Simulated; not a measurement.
# Cl4Bi2Ag2S, r2SCAN: a self-consistent calculation at fixed positions

Program: an electronic-structure code (development build), plane waves with its own PAW datasets. The cell is a crystal's, with a point defect. It was generated, and needn't be a real material.

## Input

Lengths are in Å, energies in eV and positions fractional. Keys for the starting density, mixing and convergence are left out.

```yaml
crystal:
  lattice:
    - [3.902557, -0.024965, -0.008476]
    - [1.994382, -6.716357, -0.011417]
    - [0.018835, -0.00924, -8.66682]
  atoms:
    - { symbol: Cl, position: [0.340713, 0.331691, 0.456376] }
    - { symbol: Cl, position: [0.618604, 0.708914, 0.945333] }
    - { symbol: Cl, position: [0.649434, 0.710234, 0.546236] }
    - { symbol: Cl, position: [0.34516, 0.299142, 0.04747] }
    - { symbol: Bi, position: [0.301544, 0.433663, 0.769379] }
    - { symbol: Bi, position: [0.745678, 0.568033, 0.232791] }
    - { symbol: Ag, position: [0.975786, 5.0e-06, 0.499441] }
    - { symbol: Ag, position: [0.004116, 0.974098, 0.992843] }
    - { symbol: S, position: [0.928885, 0.178183, 0.731838] }
kpoints:
  mp_grid: { grid: [5, 3, 2], shift: [0.5, 0.5, 0.5] }
magnetization:
  spin_polarized: false
scf:
  occupations: { method: fermi_dirac }
  lower_state_search: "off"
hamiltonian:
  pseudopotentials: { kind: paw }
  xc: r2scan
basis:
  ecutwfc: 500
```

## Result

- Free energy: -45274.0451 eV per cell, -5030.4495 eV per atom (its zero depends on the PAW datasets)
- Energy extrapolated to zero smearing: -45274.0358 eV per cell
- Valence electrons: 102
- k-points at the start of the run: 15
- Spin: not polarised

Electrons near each atom are the smooth valence density's integral over a sphere (radii in Å: Cl 1.28, Bi 1.40, Ag 1.40, S 1.32). The spheres may overlap, only waves up to 11 Å⁻¹ are summed, and the values aren't ionic charges.

| Atom | Electrons |
|---|---|
| Cl 1 | 6.21 |
| Cl 2 | 6.27 |
| Cl 3 | 6.21 |
| Cl 4 | 6.25 |
| Bi 5 | 12.66 |
| Bi 6 | 12.57 |
| Ag 7 | 17.94 |
| Ag 8 | 17.88 |
| S 9 | 5.44 |

Long-wave Fourier components of the smooth valence density, as its integral over the cell times exp(-iG·r), in electrons:

| h k l | d, Å | Re | Im |
|---|---|---|---|
| 0 0 1 | 8.667 | 2.22 | 6.46 |
| 0 1 0 | 6.704 | 5.40 | -0.95 |
| 0 1 1 | 5.308 | 5.45 | 5.71 |
| 0 1 -1 | 5.297 | -9.15 | -0.55 |
| 0 0 2 | 4.333 | 22.8 | 1.04 |
| 1 1 0 | 3.760 | 17.0 | 2.80 |
| 1 0 0 | 3.734 | 17.7 | 2.98 |
| 0 1 2 | 3.643 | 38.9 | 5.50 |
| 0 1 -2 | 3.636 | 38.4 | 4.87 |
| 1 1 1 | 3.455 | -11.4 | 5.00 |
| 1 1 -1 | 3.443 | 10.2 | -6.13 |
| 1 0 1 | 3.434 | 10.8 | -2.66 |
| 1 0 -1 | 3.425 | -13.0 | -3.62 |
| 0 2 0 | 3.352 | 23.6 | 3.61 |

This state isn't known to be the ground state.
